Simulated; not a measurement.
# Si2Cu2Lu, r2SCAN with spin-orbit coupling: a self-consistent calculation at fixed positions

Program: an electronic-structure code (development build), plane waves with its own PAW datasets. The cell is a crystal's, with a point defect. It was generated, and needn't be a real material.

## Input

Lengths are in Å, energies in eV and positions fractional. Keys for the starting density, mixing and convergence are left out.

```yaml
crystal:
  lattice:
    - [2.03049, 3.452104, 0.021596]
    - [-2.085659, 3.483955, -0.038256]
    - [0.102024, -0.016396, 6.885443]
  atoms:
    - { symbol: Si, position: [0.280673, 0.325651, 0.764473] }
    - { symbol: Si, position: [0.676273, 0.615596, 0.263132] }
    - { symbol: Cu, position: [0.316872, 0.431559, 0.228238] }
    - { symbol: Cu, position: [0.735029, 0.712514, 0.76093] }
    - { symbol: Lu, position: [0.0181, 0.996795, 0.505191] }
kpoints:
  mp_grid: { grid: [5, 5, 3], shift: [0.5, 0.5, 0.5] }
magnetization:
  noncollinear: true
  spin_orbit: true
scf:
  occupations: { method: cold, width: 0.0879 }
hamiltonian:
  pseudopotentials: { kind: paw_fr }
  xc: r2scan
basis:
  ecutwfc: 500
```

## Result

- Free energy: -29253.6307 eV per cell, -5850.7261 eV per atom (its zero depends on the PAW datasets)
- Energy extrapolated to zero smearing: -29253.6305 eV per cell
- Valence electrons: 71
- k-points at the start of the run: 38
- Spin: spinor wavefunctions, with every site's spin moment under 0.01 μB

Electrons near each atom are the smooth valence density's integral over a sphere (radii in Å: Si 1.40, Cu 1.40, Lu 1.40). The spheres may overlap, only waves up to 11 Å⁻¹ are summed, and the values aren't ionic charges.

| Atom | Electrons |
|---|---|
| Si 1 | 3.68 |
| Si 2 | 3.83 |
| Cu 3 | 18.88 |
| Cu 4 | 18.91 |
| Lu 5 | 22.98 |

Long-wave Fourier components of the smooth valence density, as its integral over the cell times exp(-iG·r), in electrons:

| h k l | d, Å | Re | Im |
|---|---|---|---|
| 0 0 1 | 6.883 | -19.1 | 0.86 |
| 0 1 0 | 3.563 | -0.96 | 8.74 |
| 1 0 0 | 3.515 | 9.91 | -0.97 |
| 1 1 0 | 3.468 | 2.22 | 8.18 |
| 0 0 2 | 3.442 | -14.7 | -2.73 |
| 0 1 -1 | 3.201 | -0.99 | -11.4 |
| 1 0 1 | 3.159 | -44.3 | 6.58 |
| 0 1 1 | 3.129 | -38.2 | 10.5 |
| 1 1 -1 | 3.102 | -35.9 | 17.5 |
| 1 0 -1 | 3.102 | 7.65 | -4.54 |
| 1 1 1 | 3.091 | -0.66 | -10.5 |
| 0 1 -2 | 2.510 | 33.9 | -8.73 |
| 1 0 2 | 2.487 | 16.6 | -2.85 |
| 1 1 -2 | 2.448 | 23.8 | -6.99 |

This state isn't known to be the ground state.
